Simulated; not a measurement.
# Mo2O4, PBE +U: a self-consistent calculation at fixed positions

Program: an electronic-structure code (development build), plane waves with its own PAW datasets. The cell is a known structure type with other elements put in, at an estimated volume. It was generated, and needn't be a real material.

## Input

Lengths are in Å, energies in eV and positions fractional. Keys for the starting density, mixing and convergence are left out.

```yaml
crystal:
  lattice:
    - [4.65580165, 0.0, 0.0]
    - [0.0, 4.65580165, 0.0]
    - [0.0, 0.0, 3.06049902]
  atoms:
    - { symbol: Mo, position: [0.0, 0.0, 0.0], spin: 2.0 }
    - { symbol: Mo, position: [0.5, 0.5, 0.5], spin: 2.0 }
    - { symbol: O, position: [0.304, 0.304, 0.0] }
    - { symbol: O, position: [0.696, 0.696, 0.0] }
    - { symbol: O, position: [0.804, 0.196, 0.5] }
    - { symbol: O, position: [0.196, 0.804, 0.5] }
kpoints:
  mp_grid: { grid: [4, 4, 6], shift: [0.5, 0.5, 0.5] }
magnetization:
  spin_polarized: true
scf:
  occupations: { method: fermi_dirac }
hamiltonian:
  pseudopotentials: { kind: paw }
  xc: pbe
  hubbard:
    projectors: all-electron-ortho-atomic
    sites: [{ species: Mo, l: d, u_eff: 3.06 }]
basis:
  ecutwfc: 420
```

## Result

- Free energy: -12176.7291 eV per cell, -2029.4548 eV per atom (its zero depends on the PAW datasets)
- Energy extrapolated to zero smearing: -12176.7133 eV per cell
- Valence electrons: 52
- k-points at the start of the run: 9
- Spin: collinear
- Total spin moment of the cell: about 4.0 μB

Electrons near each atom are the smooth valence density's integral over a sphere (radii in Å: Mo 1.40, O 0.95). The spheres may overlap, only waves up to 11 Å⁻¹ are summed, and the values aren't ionic charges. The spin moments are the program's own, from other spheres that don't overlap.

| Atom | Electrons | Spin moment, μB |
|---|---|---|
| Mo 1 | 13.23 | 1.22 |
| Mo 2 | 13.23 | 1.22 |
| O 3 | 5.83 | -0.04 |
| O 4 | 5.83 | -0.04 |
| O 5 | 5.83 | -0.04 |
| O 6 | 5.83 | -0.04 |

Long-wave Fourier components of the smooth valence density, as its integral over the cell times exp(-iG·r), in electrons:

| h k l | d, Å | Re | Im |
|---|---|---|---|
| 1 1 0 | 3.292 | 18.6 | 0.00 |
| 1 -1 0 | 3.292 | 18.6 | 0.00 |
| 0 1 1 | 2.557 | 7.38 | 0.00 |
| 0 1 -1 | 2.557 | 7.38 | 0.00 |
| 1 0 1 | 2.557 | 7.38 | 0.00 |
| 1 0 -1 | 2.557 | 7.38 | 0.00 |
| 0 2 0 | 2.328 | -0.02 | 0.00 |
| 2 0 0 | 2.328 | -0.02 | 0.00 |
| 1 1 1 | 2.241 | -12.4 | 0.00 |
| 1 1 -1 | 2.241 | -12.4 | 0.00 |
| 1 -1 1 | 2.241 | 12.4 | 0.00 |
| 1 -1 -1 | 2.241 | 12.4 | 0.00 |
| 1 2 0 | 2.082 | 7.64 | 0.00 |
| 1 -2 0 | 2.082 | -7.64 | 0.00 |

This state isn't known to be the ground state.
